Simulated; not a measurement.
# Gd4Zn4, PBEsol: a self-consistent calculation at fixed positions

Program: an electronic-structure code (development build), plane waves with its own PAW datasets. The cell is strained, with displaced atoms. It was generated, and needn't be a real material.

## Input

Lengths are in Å, energies in eV and positions fractional. Keys for the starting density, mixing and convergence are left out.

```yaml
crystal:
  lattice:
    - [3.676939, -0.063861, -3.737267]
    - [-0.124908, 7.275048, 0.002813]
    - [3.635479, -0.061048, 3.695806]
  atoms:
    - { symbol: Gd, position: [0.997898, 0.973104, 0.979831] }
    - { symbol: Gd, position: [0.013341, 0.48202, 0.990462] }
    - { symbol: Gd, position: [0.483819, 0.015157, 0.554695] }
    - { symbol: Gd, position: [0.473902, 0.520246, 0.508438] }
    - { symbol: Zn, position: [0.997393, 0.238638, 0.507388] }
    - { symbol: Zn, position: [0.03044, 0.738821, 0.471135] }
    - { symbol: Zn, position: [0.518649, 0.253704, 0.005328] }
    - { symbol: Zn, position: [0.522374, 0.708424, 0.000271] }
kpoints:
  mp_grid: { grid: [4, 3, 4], shift: [0.0, 0.0, 0.0] }
magnetization:
  spin_polarized: false
scf:
  occupations: { method: fermi_dirac, width: 0.048 }
  lower_state_search: "off"
hamiltonian:
  pseudopotentials: { kind: paw }
  xc: pbesol
basis:
  ecutwfc: 420
```

## Result

- Free energy: -50008.3870 eV per cell, -6251.0484 eV per atom (its zero depends on the PAW datasets)
- Energy extrapolated to zero smearing: -50007.7443 eV per cell
- Valence electrons: 120
- k-points at the start of the run: 26
- Spin: not polarised

Electrons near each atom are the smooth valence density's integral over a sphere (radii in Å: Gd 1.40, Zn 1.40). The spheres may overlap, only waves up to 11 Å⁻¹ are summed, and the values aren't ionic charges.

| Atom | Electrons |
|---|---|
| Gd 1 | 15.82 |
| Gd 2 | 15.87 |
| Gd 3 | 15.85 |
| Gd 4 | 15.87 |
| Zn 5 | 11.17 |
| Zn 6 | 11.20 |
| Zn 7 | 11.18 |
| Zn 8 | 11.21 |

Long-wave Fourier components of the smooth valence density, as its integral over the cell times exp(-iG·r), in electrons:

| h k l | d, Å | Re | Im |
|---|---|---|---|
| 0 1 0 | 7.272 | -3.22 | 1.04 |
| 1 0 0 | 5.241 | 0.21 | -4.06 |
| 0 0 1 | 5.182 | 0.91 | 6.67 |
| 1 -1 0 | 4.303 | 0.71 | 1.36 |
| 0 1 -1 | 4.269 | -4.38 | -4.79 |
| 1 1 0 | 4.202 | 4.42 | 2.37 |
| 0 1 1 | 4.173 | -0.20 | 4.83 |
| 1 0 -1 | 3.716 | 10.7 | 9.77 |
| 1 0 1 | 3.654 | 11.0 | 2.96 |
| 0 2 0 | 3.636 | 11.1 | -5.50 |
| 1 -1 1 | 3.311 | 2.46 | -3.75 |
| 1 -1 -1 | 3.310 | 5.64 | 0.17 |
| 1 1 -1 | 3.309 | -2.50 | 4.20 |
| 1 1 1 | 3.221 | 1.60 | -1.16 |

This state isn't known to be the ground state.
